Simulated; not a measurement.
# Ag4Ge4Ca2SnB2O6Mg, r2SCAN: a self-consistent calculation at fixed positions

Program: an electronic-structure code (development build), plane waves with its own PAW datasets. The cell is a stack of two films. It was generated, and needn't be a real material.

## Input

Lengths are in Å, energies in eV and positions fractional. Keys for the starting density, mixing and convergence are left out.

```yaml
crystal:
  lattice:
    - [4.393995, 0.004193, 0.094935]
    - [2.202117, 5.75306, -0.030218]
    - [0.257555, -0.172566, 12.002527]
  atoms:
    - { symbol: Ag, position: [0.920353, 0.775011, 0.011583] }
    - { symbol: Ag, position: [0.768402, 0.044986, 0.359769] }
    - { symbol: Ag, position: [0.34672, 0.900755, 0.190328] }
    - { symbol: Ag, position: [0.234107, 0.175654, 0.521617] }
    - { symbol: Ge, position: [0.950307, 0.671028, 0.237906] }
    - { symbol: Ge, position: [0.824649, 0.928198, 0.569547] }
    - { symbol: Ge, position: [0.174876, 0.274104, 0.303088] }
    - { symbol: Ge, position: [0.032613, 0.547462, 0.644509] }
    - { symbol: Ca, position: [0.61621, 0.345039, 0.107517] }
    - { symbol: Ca, position: [0.494441, 0.598693, 0.444629] }
    - { symbol: Sn, position: [0.807332, 0.779745, 0.790007] }
    - { symbol: B, position: [0.107987, 0.142421, 0.710959] }
    - { symbol: B, position: [0.477915, 0.41084, 0.859473] }
    - { symbol: O, position: [0.060911, 0.002607, 0.794733] }
    - { symbol: O, position: [0.41281, 0.057053, 0.707825] }
    - { symbol: O, position: [0.578904, 0.914992, 0.934197] }
    - { symbol: O, position: [0.534965, 0.552521, 0.78232] }
    - { symbol: O, position: [0.148005, 0.482322, 0.874077] }
    - { symbol: O, position: [0.607498, 0.431459, 0.942765] }
    - { symbol: Mg, position: [0.107233, 0.163061, 0.940392] }
kpoints:
  mp_grid: { grid: [5, 3, 2], shift: [0.0, 0.5, 0.0] }
magnetization:
  spin_polarized: false
scf:
  occupations: { method: methfessel_paxton, width: 0.0493 }
  lower_state_search: "off"
hamiltonian:
  pseudopotentials: { kind: paw }
  xc: r2scan
basis:
  ecutwfc: 500
```

## Result

- Free energy: -62955.2637 eV per cell, -3147.7632 eV per atom (its zero depends on the PAW datasets)
- Energy extrapolated to zero smearing: -62955.2634 eV per cell
- Valence electrons: 218
- k-points at the start of the run: 16
- Spin: not polarised

Electrons near each atom are the smooth valence density's integral over a sphere (radii in Å: Ag 1.40, Ge 1.40, Ca 1.40, Sn 1.40, B 1.15, O 0.95, Mg 1.40). The spheres may overlap, only waves up to 11 Å⁻¹ are summed, and the values aren't ionic charges.

| Atom | Electrons |
|---|---|
| Ag 1 | 18.68 |
| Ag 2 | 18.23 |
| Ag 3 | 18.16 |
| Ag 4 | 18.24 |
| Ge 5 | 13.08 |
| Ge 6 | 13.04 |
| Ge 7 | 13.11 |
| Ge 8 | 13.31 |
| Ca 9 | 8.62 |
| Ca 10 | 8.37 |
| Sn 11 | 12.79 |
| B 12 | 4.89 |
| B 13 | 6.42 |
| O 14 | 5.96 |
| O 15 | 6.02 |
| O 16 | 5.90 |
| O 17 | 5.92 |
| O 18 | 5.96 |
| O 19 | 6.13 |
| Mg 20 | 9.22 |

Long-wave Fourier components of the smooth valence density, as its integral over the cell times exp(-iG·r), in electrons:

| h k l | d, Å | Re | Im |
|---|---|---|---|
| 0 0 1 | 11.991 | -0.68 | -2.15 |
| 0 0 2 | 5.995 | -4.95 | 8.14 |
| 0 1 0 | 5.749 | 26.0 | 13.1 |
| 0 1 -1 | 5.242 | -6.96 | 33.0 |
| 0 1 1 | 5.129 | -16.7 | 10.9 |
| 0 1 -2 | 4.209 | -10.7 | -14.2 |
| 1 1 0 | 4.106 | -35.2 | 16.8 |
| 1 0 0 | 4.098 | 26.8 | 1.43 |
| 0 1 2 | 4.093 | 18.6 | -11.2 |
| 0 0 3 | 3.997 | 1.81 | 23.3 |
| 1 0 1 | 3.939 | -6.28 | 14.7 |
| 1 1 1 | 3.921 | 7.48 | -11.4 |
| 1 1 -1 | 3.849 | 14.9 | 4.02 |
| 1 0 -1 | 3.820 | 3.09 | 1.48 |

This state isn't known to be the ground state.
